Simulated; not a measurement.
# Ca4Cu4Pt4, a composed functional: a self-consistent calculation at fixed positions

Program: an electronic-structure code (development build), plane waves with its own PAW datasets. The cell is a known structure type with other elements put in, at an estimated volume. It was generated, and needn't be a real material.

## Input

Lengths are in Å, energies in eV and positions fractional. Keys for the starting density, mixing and convergence are left out.

```yaml
crystal:
  lattice:
    - [6.933606, 0.0, 0.0]
    - [0.0, 4.27463, 0.0]
    - [0.0, 0.0, 7.330281]
  atoms:
    - { symbol: Ca, position: [0.0088, 0.25, 0.6911] }
    - { symbol: Ca, position: [0.4912, 0.75, 0.1911] }
    - { symbol: Ca, position: [0.5088, 0.25, 0.8089] }
    - { symbol: Ca, position: [0.9912, 0.75, 0.3089] }
    - { symbol: Cu, position: [0.1704, 0.25, 0.0788] }
    - { symbol: Cu, position: [0.3296, 0.75, 0.5788] }
    - { symbol: Cu, position: [0.6704, 0.25, 0.4212] }
    - { symbol: Cu, position: [0.8296, 0.75, 0.9212] }
    - { symbol: Pt, position: [0.2983, 0.25, 0.4014] }
    - { symbol: Pt, position: [0.2017, 0.75, 0.9014] }
    - { symbol: Pt, position: [0.7983, 0.25, 0.0986] }
    - { symbol: Pt, position: [0.7017, 0.75, 0.5986] }
kpoints:
  mp_grid: { grid: [3, 4, 3], shift: [0.0, 0.0, 0.0] }
magnetization:
  spin_polarized: false
scf:
  occupations: { method: methfessel_paxton, width: 0.0695 }
  lower_state_search: "off"
hamiltonian:
  pseudopotentials: { kind: paw }
  xc: { exchange: r2scan, correlation: pbe }
basis:
  ecutwfc: 500
```

## Result

- Free energy: -83955.0294 eV per cell, -6996.2524 eV per atom (its zero depends on the PAW datasets)
- Energy extrapolated to zero smearing: -83955.0293 eV per cell
- Valence electrons: 188
- k-points at the start of the run: 12
- Spin: not polarised

Electrons near each atom are the smooth valence density's integral over a sphere (radii in Å: Ca 1.40, Cu 1.40, Pt 1.40). The spheres may overlap, only waves up to 11 Å⁻¹ are summed, and the values aren't ionic charges.

| Atom | Electrons |
|---|---|
| Ca 1 | 8.55 |
| Ca 2 | 8.55 |
| Ca 3 | 8.55 |
| Ca 4 | 8.55 |
| Cu 5 | 18.75 |
| Cu 6 | 18.75 |
| Cu 7 | 18.75 |
| Cu 8 | 18.75 |
| Pt 9 | 17.19 |
| Pt 10 | 17.19 |
| Pt 11 | 17.19 |
| Pt 12 | 17.19 |

Long-wave Fourier components of the smooth valence density, as its integral over the cell times exp(-iG·r), in electrons:

| h k l | d, Å | Re | Im |
|---|---|---|---|
| 1 0 1 | 5.037 | 32.3 | 0.00 |
| 1 0 -1 | 5.037 | 32.3 | 0.00 |
| 0 1 1 | 3.693 | -35.6 | 0.00 |
| 0 1 -1 | 3.693 | 35.6 | 0.00 |
| 0 0 2 | 3.665 | 31.9 | 0.00 |
| 2 0 0 | 3.467 | -49.2 | 0.00 |
| 1 1 1 | 3.259 | -9.69 | 0.00 |
| 1 1 -1 | 3.259 | -9.69 | 0.00 |
| 1 -1 1 | 3.259 | 9.69 | 0.00 |
| 1 -1 -1 | 3.259 | 9.69 | 0.00 |
| 1 0 2 | 3.240 | -2.91 | 0.00 |
| 1 0 -2 | 3.240 | 2.91 | 0.00 |
| 2 0 1 | 3.134 | -6.43 | 0.00 |
| 2 0 -1 | 3.134 | 6.43 | 0.00 |

This state isn't known to be the ground state.
